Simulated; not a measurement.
# Mg2In4S8, PBE: a self-consistent calculation at fixed positions

Program: an electronic-structure code (development build), plane waves with its own PAW datasets. The cell is a slab in vacuum. It was generated, and needn't be a real material.

## Input

Lengths are in Å, energies in eV and positions fractional. Keys for the starting density, mixing and convergence are left out.

```yaml
crystal:
  lattice:
    - [7.771677, 0.0, 0.0]
    - [3.885345, 6.733942, 0.0]
    - [0.0, 0.0, 18.608221]
  atoms:
    - { symbol: Mg, position: [0.157674, 0.169651, 0.168177] }
    - { symbol: Mg, position: [0.494028, 0.495724, 0.250308] }
    - { symbol: In, position: [0.667762, 0.656514, 0.038724] }
    - { symbol: In, position: [0.662825, 0.162912, 0.035036] }
    - { symbol: In, position: [0.158423, 0.663982, 0.038314] }
    - { symbol: In, position: [0.833488, 0.819274, 0.211085] }
    - { symbol: S, position: [0.669457, 0.673292, 0.300075] }
    - { symbol: S, position: [0.984036, 0.516953, 0.118401] }
    - { symbol: S, position: [0.140166, 0.670039, 0.295266] }
    - { symbol: S, position: [0.168717, 0.166968, 0.304168] }
    - { symbol: S, position: [0.683613, 0.13793, 0.295233] }
    - { symbol: S, position: [0.981864, 0.981458, 0.120167] }
    - { symbol: S, position: [0.503684, 0.490557, 0.113648] }
    - { symbol: S, position: [0.517293, 0.986569, 0.120851] }
kpoints:
  mp_grid: { grid: [3, 3, 1], shift: [0.0, 0.0, 0.0] }
magnetization:
  spin_polarized: false
scf:
  occupations: { method: fermi_dirac }
  lower_state_search: "off"
hamiltonian:
  pseudopotentials: { kind: paw }
  xc: pbe
basis:
  ecutwfc: 420
```

## Result

- Free energy: -33456.7046 eV per cell, -2389.7646 eV per atom (its zero depends on the PAW datasets)
- Energy extrapolated to zero smearing: -33456.4044 eV per cell
- Valence electrons: 120
- k-points at the start of the run: 5
- Spin: not polarised

Electrons near each atom are the smooth valence density's integral over a sphere (radii in Å: Mg 1.40, In 1.40, S 1.32). The spheres may overlap, only waves up to 11 Å⁻¹ are summed, and the values aren't ionic charges.

| Atom | Electrons |
|---|---|
| Mg 1 | 8.87 |
| Mg 2 | 8.91 |
| In 3 | 11.34 |
| In 4 | 11.32 |
| In 5 | 11.33 |
| In 6 | 11.34 |
| S 7 | 5.01 |
| S 8 | 5.33 |
| S 9 | 5.04 |
| S 10 | 4.86 |
| S 11 | 5.01 |
| S 12 | 5.28 |
| S 13 | 5.29 |
| S 14 | 5.26 |

Long-wave Fourier components of the smooth valence density, as its integral over the cell times exp(-iG·r), in electrons:

| h k l | d, Å | Re | Im |
|---|---|---|---|
| 0 0 1 | 18.608 | 55.1 | -78.1 |
| 0 0 2 | 9.304 | -8.84 | -39.3 |
| 0 1 0 | 6.734 | -5.02 | 13.6 |
| 1 0 0 | 6.732 | -2.54 | 14.5 |
| 1 1 0 | 6.731 | 1.87 | 14.3 |
| 0 1 1 | 6.332 | 3.59 | 9.43 |
| 0 1 -1 | 6.332 | -9.98 | 7.42 |
| 1 0 1 | 6.330 | 4.76 | 8.64 |
| 1 0 -1 | 6.330 | -8.57 | 10.3 |
| 1 1 1 | 6.330 | 8.44 | 10.6 |
| 1 1 -1 | 6.330 | -4.62 | 8.06 |
| 0 0 3 | 6.203 | 12.6 | -8.06 |
| 0 1 2 | 5.455 | -0.23 | 0.53 |
| 0 1 -2 | 5.455 | -7.31 | 4.88 |

This state isn't known to be the ground state.
